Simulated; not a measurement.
# I2O4Sr2Bi2, PBE: a self-consistent calculation at fixed positions

Program: an electronic-structure code (development build), plane waves with its own PAW datasets. The cell is strained, with displaced atoms. It was generated, and needn't be a real material.

## Input

Lengths are in Å, energies in eV and positions fractional. Keys for the starting density, mixing and convergence are left out.

```yaml
crystal:
  lattice:
    - [5.915283, 0.127738, 0.004904]
    - [2.810437, -6.800775, -0.02316]
    - [-0.004791, -0.02171, -5.760559]
  atoms:
    - { symbol: I, position: [0.751819, 0.49054, 0.75377] }
    - { symbol: I, position: [0.253978, 0.480889, 0.246095] }
    - { symbol: O, position: [0.262408, 0.992649, 0.000844] }
    - { symbol: O, position: [0.751691, 0.005101, 0.505476] }
    - { symbol: O, position: [0.751524, 0.998775, 0.004265] }
    - { symbol: O, position: [0.243524, 0.995889, 0.494433] }
    - { symbol: Sr, position: [0.40561, 0.17401, 0.753757] }
    - { symbol: Sr, position: [0.594361, 0.807022, 0.241393] }
    - { symbol: Bi, position: [0.067055, 0.862593, 0.740697] }
    - { symbol: Bi, position: [0.926016, 0.137358, 0.250756] }
kpoints:
  mp_grid: { grid: [3, 3, 3], shift: [0.5, 0.5, 0.5] }
magnetization:
  spin_polarized: false
scf:
  occupations: { method: fermi_dirac }
  lower_state_search: "off"
hamiltonian:
  pseudopotentials: { kind: paw }
  xc: pbe
basis:
  ecutwfc: 420
```

## Result

- Free energy: -49185.0633 eV per cell, -4918.5063 eV per atom (its zero depends on the PAW datasets)
- Energy extrapolated to zero smearing: -49185.0633 eV per cell
- Valence electrons: 108
- k-points at the start of the run: 14
- Spin: not polarised

Electrons near each atom are the smooth valence density's integral over a sphere (radii in Å: I 1.40, O 0.95, Sr 1.40, Bi 1.40). The spheres may overlap, only waves up to 11 Å⁻¹ are summed, and the values aren't ionic charges.

| Atom | Electrons |
|---|---|
| I 1 | 15.13 |
| I 2 | 15.13 |
| O 3 | 5.65 |
| O 4 | 5.67 |
| O 5 | 5.66 |
| O 6 | 5.67 |
| Sr 7 | 8.16 |
| Sr 8 | 8.11 |
| Bi 9 | 12.73 |
| Bi 10 | 12.72 |

Long-wave Fourier components of the smooth valence density, as its integral over the cell times exp(-iG·r), in electrons:

| h k l | d, Å | Re | Im |
|---|---|---|---|
| 0 1 0 | 6.860 | 16.2 | -2.07 |
| 0 0 1 | 5.760 | 0.58 | -0.18 |
| 1 0 0 | 5.516 | 8.61 | 0.45 |
| 1 1 0 | 5.346 | 8.57 | -0.31 |
| 0 1 1 | 4.428 | -5.74 | 0.50 |
| 0 1 -1 | 4.395 | 4.07 | -0.42 |
| 1 0 -1 | 3.993 | 8.17 | -0.29 |
| 1 0 1 | 3.975 | -11.3 | 0.91 |
| 1 1 1 | 3.922 | 8.16 | 0.82 |
| 1 1 -1 | 3.915 | -11.5 | -1.52 |
| 1 -1 0 | 3.695 | 7.03 | -0.11 |
| 1 2 0 | 3.544 | 8.61 | 0.51 |
| 0 2 0 | 3.430 | 31.7 | 3.62 |
| 1 -1 -1 | 3.120 | -46.6 | 3.09 |

This state isn't known to be the ground state.
